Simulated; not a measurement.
# O8RbCr4, r2SCAN: a self-consistent calculation at fixed positions

Program: an electronic-structure code (development build), plane waves with its own PAW datasets. The cell is disordered. It was generated, and needn't be a real material.

## Input

Lengths are in Å, energies in eV and positions fractional. Keys for the starting density, mixing and convergence are left out.

```yaml
crystal:
  lattice:
    - [5.300839, 0.903098, 0.972614]
    - [1.169359, 5.773854, -0.423987]
    - [-1.262979, 1.00907, 5.188492]
  atoms:
    - { symbol: O, position: [0.523713, 0.651254, 0.635031] }
    - { symbol: O, position: [0.71955, 0.165375, 0.464228] }
    - { symbol: O, position: [0.97806, 0.260483, 0.397467] }
    - { symbol: O, position: [0.489148, 0.854012, 0.022026] }
    - { symbol: Rb, position: [0.041199, 0.708964, 0.363588] }
    - { symbol: O, position: [0.461239, 0.359996, 0.704308] }
    - { symbol: O, position: [0.028289, 0.11367, 0.072119] }
    - { symbol: Cr, position: [0.238823, 0.109333, 0.728471] }
    - { symbol: Cr, position: [0.781615, 0.977764, 0.837558] }
    - { symbol: O, position: [0.786452, 0.334953, 0.688467] }
    - { symbol: O, position: [0.307068, 0.64003, 0.887043] }
    - { symbol: Cr, position: [0.621956, 0.476023, 0.176336] }
    - { symbol: Cr, position: [0.371027, 0.161058, 0.254776] }
kpoints:
  mp_grid: { grid: [4, 3, 4], shift: [0.5, 0.0, 0.0] }
magnetization:
  spin_polarized: false
scf:
  occupations: { method: cold, width: 0.0344 }
  lower_state_search: "off"
hamiltonian:
  pseudopotentials: { kind: paw }
  xc: r2scan
basis:
  ecutwfc: 500
```

## Result

- Free energy: -21325.0156 eV per cell, -1640.3858 eV per atom (its zero depends on the PAW datasets)
- Energy extrapolated to zero smearing: -21325.0148 eV per cell
- Valence electrons: 113
- k-points at the start of the run: 24
- Spin: not polarised

Electrons near each atom are the smooth valence density's integral over a sphere (radii in Å: O 0.95, Rb 1.40, Cr 1.40). The spheres may overlap, only waves up to 11 Å⁻¹ are summed, and the values aren't ionic charges.

| Atom | Electrons |
|---|---|
| O 1 | 5.36 |
| O 2 | 5.57 |
| O 3 | 5.56 |
| O 4 | 5.55 |
| Rb 5 | 7.55 |
| O 6 | 5.44 |
| O 7 | 5.53 |
| Cr 8 | 13.03 |
| Cr 9 | 12.96 |
| O 10 | 5.46 |
| O 11 | 5.39 |
| Cr 12 | 12.90 |
| Cr 13 | 13.04 |

Long-wave Fourier components of the smooth valence density, as the integral over the cell of the density times exp(-iG·r), in electrons:

| h k l | d, Å | Re | Im |
|---|---|---|---|
| 0 1 0 | 5.535 | 11.1 | -21.1 |
| 0 0 1 | 5.415 | 2.87 | 4.44 |
| 1 0 0 | 5.131 | -14.2 | 1.97 |
| 1 1 0 | 4.640 | 10.3 | -8.14 |
| 0 1 1 | 4.036 | 2.31 | 19.9 |
| 1 0 -1 | 3.823 | -5.94 | -0.78 |
| 0 1 -1 | 3.724 | 9.77 | -0.18 |
| 1 0 1 | 3.634 | -6.28 | -0.31 |
| 1 1 1 | 3.561 | -1.29 | 2.72 |
| 1 1 -1 | 3.487 | 4.79 | -6.84 |
| 1 -1 0 | 3.248 | 11.9 | -3.92 |
| 1 -1 -1 | 2.888 | 21.9 | 3.64 |
| 1 2 0 | 2.884 | -27.2 | 9.53 |
| 0 2 0 | 2.767 | 0.18 | -16.8 |

This state isn't known to be the ground state. Spin polarisation was switched off, and a magnetic state may lie much lower.
